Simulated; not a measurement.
# ZnCa2N2, PBE: a self-consistent calculation at fixed positions

Program: an electronic-structure code (development build), plane waves with its own PAW datasets. The cell matches entry 1005002 of the Crystallography Open Database, at 0.978 times its volume per atom.

## Input

Lengths are in Å, energies in eV and positions fractional. Keys for the starting density, mixing and convergence are left out.

```yaml
crystal:
  lattice:
    - [0.0, 3.557082, 0.0]
    - [3.557082, 0.0, 0.0]
    - [1.778541, 1.778541, -6.28249]
  atoms:
    - { symbol: Zn, position: [0.0, 0.0, 0.0] }
    - { symbol: Ca, position: [0.336, 0.336, 0.328] }
    - { symbol: Ca, position: [0.664, 0.664, 0.672] }
    - { symbol: "N", position: [0.1455, 0.1455, 0.709] }
    - { symbol: "N", position: [0.8545, 0.8545, 0.291] }
kpoints:
  mp_grid: { grid: [5, 5, 3], shift: [0.0, 0.0, 0.0] }
magnetization:
  spin_polarized: false
scf:
  occupations: { method: fermi_dirac }
  lower_state_search: "off"
hamiltonian:
  pseudopotentials: { kind: paw }
  xc: pbe
basis:
  ecutwfc: 420
```

## Result

- Free energy: -7724.2524 eV per cell, -1544.8505 eV per atom (its zero depends on the PAW datasets)
- Energy extrapolated to zero smearing: -7724.2513 eV per cell
- Valence electrons: 42
- k-points at the start of the run: 24
- Spin: not polarised

Electrons near each atom are the smooth valence density's integral over a sphere (radii in Å: Zn 1.40, Ca 1.40, N 1.02). The spheres may overlap, only waves up to 11 Å⁻¹ are summed, and the values aren't ionic charges.

| Atom | Electrons |
|---|---|
| Zn 1 | 12.02 |
| Ca 2 | 8.63 |
| Ca 3 | 8.63 |
| N 4 | 4.83 |
| N 5 | 4.83 |

Long-wave Fourier components of the smooth valence density, as the integral over the cell of the density times exp(-iG·r), in electrons:

| h k l | d, Å | Re | Im |
|---|---|---|---|
| 0 0 1 | 6.282 | 0.39 | 0.00 |
| 0 1 0 | 3.423 | 7.33 | 0.00 |
| 0 1 1 | 3.423 | 7.33 | 0.00 |
| 1 0 0 | 3.423 | 7.33 | 0.00 |
| 1 0 1 | 3.423 | 7.33 | 0.00 |
| 0 0 2 | 3.141 | -4.58 | 0.00 |
| 0 1 2 | 2.711 | 12.4 | 0.00 |
| 0 1 -1 | 2.711 | 12.4 | 0.00 |
| 1 0 2 | 2.711 | 12.4 | 0.00 |
| 1 0 -1 | 2.711 | 12.4 | 0.00 |
| 1 1 1 | 2.515 | 22.9 | 0.00 |
| 1 -1 0 | 2.515 | 22.9 | 0.00 |
| 1 1 0 | 2.335 | 1.58 | 0.00 |
| 1 1 2 | 2.335 | 1.58 | 0.00 |

This state isn't known to be the ground state.
